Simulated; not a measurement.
# Mn2Ir2, HSE06 with spin-orbit coupling: a self-consistent calculation at fixed positions

Program: an electronic-structure code (development build), plane waves with its own PAW datasets. The cell matches entry 1537920 of the Crystallography Open Database, at 1.046 times its volume per atom.

## Input

Lengths are in Å, energies in eV and positions fractional. Keys for the starting density, mixing and convergence are left out.

```yaml
crystal:
  lattice:
    - [3.912793, 0.0, 0.0]
    - [0.0, 3.912793, 0.0]
    - [0.0, 0.0, 3.697615]
  atoms:
    - { symbol: Mn, position: [0.0, 0.5, 0.5], spin: 4.5, spin_axis: [0.0, 0.0, 1.0] }
    - { symbol: Mn, position: [0.5, 0.0, 0.5], spin: 4.5, spin_axis: [0.0, 0.0, 1.0] }
    - { symbol: Ir, position: [0.0, 0.0, 0.0], spin: 1, spin_axis: [0.0, 0.0, 1.0] }
    - { symbol: Ir, position: [0.5, 0.5, 0.0], spin: 1, spin_axis: [0.0, 0.0, 1.0] }
kpoints:
  mp_grid: { grid: [3, 3, 3], shift: [0, 0, 0] }
magnetization:
  noncollinear: true
  spin_orbit: true
scf:
  occupations: { method: fermi_dirac }
hamiltonian:
  pseudopotentials: { kind: paw_fr }
  xc: hse06
basis:
  ecutwfc: 420
```

## Result

The hybrid ran on the mesh above. Its free energy and density were then corrected to a 5×5×5 mesh, by adding the change that a PBE run showed between the two meshes.

- Free energy: -31691.5835 eV per cell, -7922.8959 eV per atom (its zero depends on the PAW datasets)
- Valence electrons: 64
- Spin: spinor wavefunctions
- Total spin moment of the cell: about (0.0, 0.0, 0.0) μB

Electrons near each atom are the smooth valence density's integral over a sphere (radii in Å: Mn 1.40, Ir 1.40). The spheres may overlap, only waves up to 11 Å⁻¹ are summed, and the values aren't ionic charges. The spin moments are the program's own, under a smooth weight round each atom that overlaps its neighbours', so an atom can show some of a neighbour's spin and they needn't add up to the total.

| Atom | Electrons | Spin moment (x, y, z), μB |
|---|---|---|
| Mn 1 | 14.53 | 0.00, 0.00, -3.66 |
| Mn 2 | 14.53 | 0.00, 0.00, 3.66 |
| Ir 3 | 16.11 | 0.00, 0.00, 0.00 |
| Ir 4 | 16.11 | 0.00, 0.00, 0.00 |

Long-wave Fourier components of the smooth valence density, as its integral over the cell times exp(-iG·r), in electrons:

| h k l | d, Å | Re | Im |
|---|---|---|---|
| 0 0 1 | 3.698 | 0.60 | 0.00 |
| 1 1 0 | 2.767 | -1.40 | 0.00 |
| 1 -1 0 | 2.767 | -1.40 | 0.00 |
| 1 1 1 | 2.215 | 29.8 | 0.00 |
| 1 1 -1 | 2.215 | 29.8 | 0.00 |
| 1 -1 1 | 2.215 | 29.8 | 0.00 |
| 1 -1 -1 | 2.215 | 29.8 | 0.00 |
| 0 2 0 | 1.956 | 25.5 | 0.00 |
| 2 0 0 | 1.956 | 25.5 | 0.00 |
| 0 0 2 | 1.849 | 23.4 | 0.00 |
| 0 2 1 | 1.729 | -4.37 | 0.00 |
| 0 2 -1 | 1.729 | -4.37 | 0.00 |
| 2 0 1 | 1.729 | -4.37 | 0.00 |
| 2 0 -1 | 1.729 | -4.37 | 0.00 |

This state isn't known to be the ground state.
